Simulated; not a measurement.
# In8Ni2Nd2, r2SCAN: a self-consistent calculation at fixed positions

Program: an electronic-structure code (development build), plane waves with its own PAW datasets. The cell is a known structure type with other elements put in, at an estimated volume. It was generated, and needn't be a real material.

## Input

Lengths are in Å, energies in eV and positions fractional. Keys for the starting density, mixing and convergence are left out.

```yaml
crystal:
  lattice:
    - [4.49953, 0.0, 0.0]
    - [2.249765, -8.48054, 0.0]
    - [0.0, 0.0, -7.249243]
  atoms:
    - { symbol: In, position: [0.5, 0.0, 0.0] }
    - { symbol: In, position: [0.5, 0.0, 0.5] }
    - { symbol: Ni, position: [0.77329, 0.45342, 0.75] }
    - { symbol: Ni, position: [0.22671, 0.54658, 0.25] }
    - { symbol: In, position: [0.31135, 0.3773, 0.9506] }
    - { symbol: In, position: [0.68865, 0.6227, 0.4506] }
    - { symbol: In, position: [0.68865, 0.6227, 0.0494] }
    - { symbol: In, position: [0.31135, 0.3773, 0.5494] }
    - { symbol: Nd, position: [0.11786, 0.76428, 0.75] }
    - { symbol: Nd, position: [0.88214, 0.23572, 0.25] }
    - { symbol: In, position: [0.92409, 0.15182, 0.75] }
    - { symbol: In, position: [0.07591, 0.84818, 0.25] }
kpoints:
  mp_grid: { grid: [4, 2, 3], shift: [0.5, 0.5, 0.5] }
magnetization:
  spin_polarized: false
scf:
  occupations: { method: cold, width: 0.1348 }
hamiltonian:
  pseudopotentials: { kind: paw }
  xc: r2scan
basis:
  ecutwfc: 500
```

## Result

- Free energy: -71274.8571 eV per cell, -5939.5714 eV per atom (its zero depends on the PAW datasets)
- Energy extrapolated to zero smearing: -71274.8186 eV per cell
- Valence electrons: 168
- k-points at the start of the run: 12 (the crystal's symmetry wasn't imposed)
- Spin: not polarised

Electrons near each atom are the smooth valence density's integral over a sphere (radii in Å: In 1.40, Ni 1.38, Nd 1.40). The spheres may overlap, only waves up to 11 Å⁻¹ are summed, and the values aren't ionic charges.

| Atom | Electrons |
|---|---|
| In 1 | 11.44 |
| In 2 | 11.44 |
| Ni 3 | 17.68 |
| Ni 4 | 17.68 |
| In 5 | 11.56 |
| In 6 | 11.56 |
| In 7 | 11.56 |
| In 8 | 11.56 |
| Nd 9 | 11.46 |
| Nd 10 | 11.46 |
| In 11 | 11.51 |
| In 12 | 11.51 |

Long-wave Fourier components of the smooth valence density, as its integral over the cell times exp(-iG·r), in electrons:

| h k l | d, Å | Re | Im |
|---|---|---|---|
| 0 1 0 | 8.480 | -27.5 | 0.00 |
| 0 1 1 | 5.510 | 14.8 | -0.01 |
| 0 1 -1 | 5.510 | -14.8 | -0.01 |
| 1 0 0 | 4.349 | 1.42 | 0.00 |
| 1 1 0 | 4.349 | 1.42 | 0.00 |
| 0 2 0 | 4.240 | 22.1 | 0.00 |
| 1 0 1 | 3.729 | -16.7 | 0.00 |
| 1 0 -1 | 3.729 | 16.7 | 0.00 |
| 1 1 1 | 3.729 | 16.7 | 0.00 |
| 1 1 -1 | 3.729 | -16.7 | 0.00 |
| 0 2 1 | 3.660 | -13.5 | 0.01 |
| 0 2 -1 | 3.660 | 13.5 | 0.01 |
| 0 0 2 | 3.625 | -17.2 | -0.01 |
| 1 2 0 | 3.521 | -5.06 | 0.00 |

This state isn't known to be the ground state.
